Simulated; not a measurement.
# H8F2N2, revPBE: a self-consistent calculation at fixed positions

Program: an electronic-structure code (development build), plane waves with its own PAW datasets. The cell is a slab in vacuum. It was generated, and needn't be a real material.

## Input

Lengths are in Å, energies in eV and positions fractional. Keys for the starting density, mixing and convergence are left out.

```yaml
crystal:
  lattice:
    - [7.333956, 0.0, 0.0]
    - [0.00918, 7.930496, 0.0]
    - [0.0, 0.0, 11.850479]
  atoms:
    - { symbol: H, position: [0.576544, 0.180979, 0.038026] }
    - { symbol: H, position: [0.071228, 0.636385, 0.036917] }
    - { symbol: H, position: [0.568736, 0.864116, 0.15906] }
    - { symbol: H, position: [0.071723, 0.133454, 0.087173] }
    - { symbol: H, position: [0.568007, 0.680494, 0.086427] }
    - { symbol: H, position: [0.070567, 0.947122, 0.158993] }
    - { symbol: H, position: [0.776616, 0.736852, 0.160115] }
    - { symbol: H, position: [0.279601, 0.075256, 0.160824] }
    - { symbol: F, position: [0.997812, 0.737856, 0.160921] }
    - { symbol: F, position: [0.499051, 0.074137, 0.159707] }
    - { symbol: "N", position: [0.615269, 0.74217, 0.160692] }
    - { symbol: "N", position: [0.119998, 0.07499, 0.159679] }
kpoints:
  mp_grid: { grid: [3, 3, 1], shift: [0.5, 0.0, 0.0] }
magnetization:
  spin_polarized: false
scf:
  occupations: { method: fermi_dirac }
  lower_state_search: "off"
hamiltonian:
  pseudopotentials: { kind: paw }
  xc: revpbe
basis:
  ecutwfc: 420
```

## Result

- Free energy: -2511.3171 eV per cell, -209.2764 eV per atom (its zero depends on the PAW datasets)
- Energy extrapolated to zero smearing: -2511.1581 eV per cell
- Valence electrons: 32
- k-points at the start of the run: 5
- Spin: not polarised

Electrons near each atom are the smooth valence density's integral over a sphere (radii in Å: H 0.66, F 0.96, N 1.02). The spheres may overlap, only waves up to 11 Å⁻¹ are summed, and the values aren't ionic charges.

| Atom | Electrons |
|---|---|
| H 1 | 0.36 |
| H 2 | 0.37 |
| H 3 | 0.95 |
| H 4 | 0.93 |
| H 5 | 0.88 |
| H 6 | 0.86 |
| H 7 | 0.71 |
| H 8 | 0.73 |
| F 9 | 6.53 |
| F 10 | 6.53 |
| N 11 | 5.19 |
| N 12 | 5.18 |

Long-wave Fourier components of the smooth valence density, as its integral over the cell times exp(-iG·r), in electrons:

| h k l | d, Å | Re | Im |
|---|---|---|---|
| 0 0 1 | 11.851 | 17.9 | -24.9 |
| 0 1 0 | 7.931 | 11.8 | 7.82 |
| 1 0 0 | 7.334 | -0.12 | -0.05 |
| 0 1 1 | 6.591 | 12.7 | -5.61 |
| 0 1 -1 | 6.591 | -0.21 | 13.8 |
| 1 0 1 | 6.236 | -0.13 | 0.05 |
| 1 0 -1 | 6.236 | -0.05 | -0.12 |
| 0 0 2 | 5.925 | -9.20 | -25.4 |
| 1 1 0 | 5.388 | -8.90 | 0.51 |
| 1 -1 0 | 5.381 | 2.72 | -8.18 |
| 1 1 1 | 4.904 | -4.53 | 7.72 |
| 1 1 -1 | 4.904 | -4.87 | -6.86 |
| 1 -1 1 | 4.900 | -5.33 | -6.88 |
| 1 -1 -1 | 4.900 | 7.85 | -1.93 |

This state isn't known to be the ground state.
